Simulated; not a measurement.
# P2Cu2Hf2, ωPBEh: a self-consistent calculation at fixed positions

Program: an electronic-structure code (development build), plane waves with its own PAW datasets. The cell is strained, with displaced atoms. It was generated, and needn't be a real material.

## Input

Lengths are in Å, energies in eV and positions fractional. Keys for the starting density, mixing and convergence are left out.

```yaml
crystal:
  lattice:
    - [5.565113, 3.178505, -0.006465]
    - [-1.859103, 3.185547, 0.002257]
    - [-0.007072, 0.000144, 6.006059]
  atoms:
    - { symbol: P, position: [0.167886, 0.585061, 0.216872] }
    - { symbol: P, position: [0.665196, 0.001245, 0.230965] }
    - { symbol: Cu, position: [0.176593, 0.548226, 0.63293] }
    - { symbol: Cu, position: [0.704055, 0.939551, 0.672131] }
    - { symbol: Hf, position: [0.023559, 0.000325, 0.029805] }
    - { symbol: Hf, position: [0.486144, 0.499394, 0.006858] }
kpoints:
  mp_grid: { grid: [2, 3, 2], shift: [0, 0, 0] }
magnetization:
  spin_polarized: false
scf:
  occupations: { method: fermi_dirac, width: 0.052 }
hamiltonian:
  pseudopotentials: { kind: paw }
  xc: wpbeh
basis:
  ecutwfc: 420
```

## Result

The hybrid ran on the mesh above. Its free energy and density were then corrected to a 3×5×3 mesh, by adding the change that a PBE run showed between the two meshes.

- Free energy: -46185.6885 eV per cell, -7697.6148 eV per atom (its zero depends on the PAW datasets)
- Valence electrons: 100
- k-points at the start of the run: 8
- Spin: not polarised

Electrons near each atom are the smooth valence density's integral over a sphere (radii in Å: P 1.39, Cu 1.40, Hf 1.40). The spheres may overlap, only waves up to 11 Å⁻¹ are summed, and the values aren't ionic charges.

| Atom | Electrons |
|---|---|
| P 1 | 5.26 |
| P 2 | 4.62 |
| Cu 3 | 18.21 |
| Cu 4 | 18.19 |
| Hf 5 | 24.16 |
| Hf 6 | 23.87 |

Long-wave Fourier components of the smooth valence density, as its integral over the cell times exp(-iG·r), in electrons:

| h k l | d, Å | Re | Im |
|---|---|---|---|
| 1 0 0 | 6.409 | 2.64 | -4.40 |
| 0 0 1 | 6.006 | 26.8 | 15.6 |
| 1 0 -1 | 4.387 | 0.60 | -1.06 |
| 1 0 1 | 4.378 | -6.68 | -4.17 |
| 0 1 0 | 3.688 | -0.02 | 11.9 |
| 1 -1 0 | 3.210 | 23.8 | 27.5 |
| 2 0 0 | 3.204 | 11.1 | -26.0 |
| 1 1 0 | 3.184 | 23.0 | 29.4 |
| 0 1 1 | 3.145 | -4.52 | -6.50 |
| 0 1 -1 | 3.141 | 9.85 | -4.20 |
| 0 0 2 | 3.003 | 20.2 | -35.9 |
| 1 -1 -1 | 2.833 | 56.7 | -6.14 |
| 2 0 -1 | 2.829 | 31.2 | 27.8 |
| 1 -1 1 | 2.828 | 19.7 | -21.8 |

This state isn't known to be the ground state.
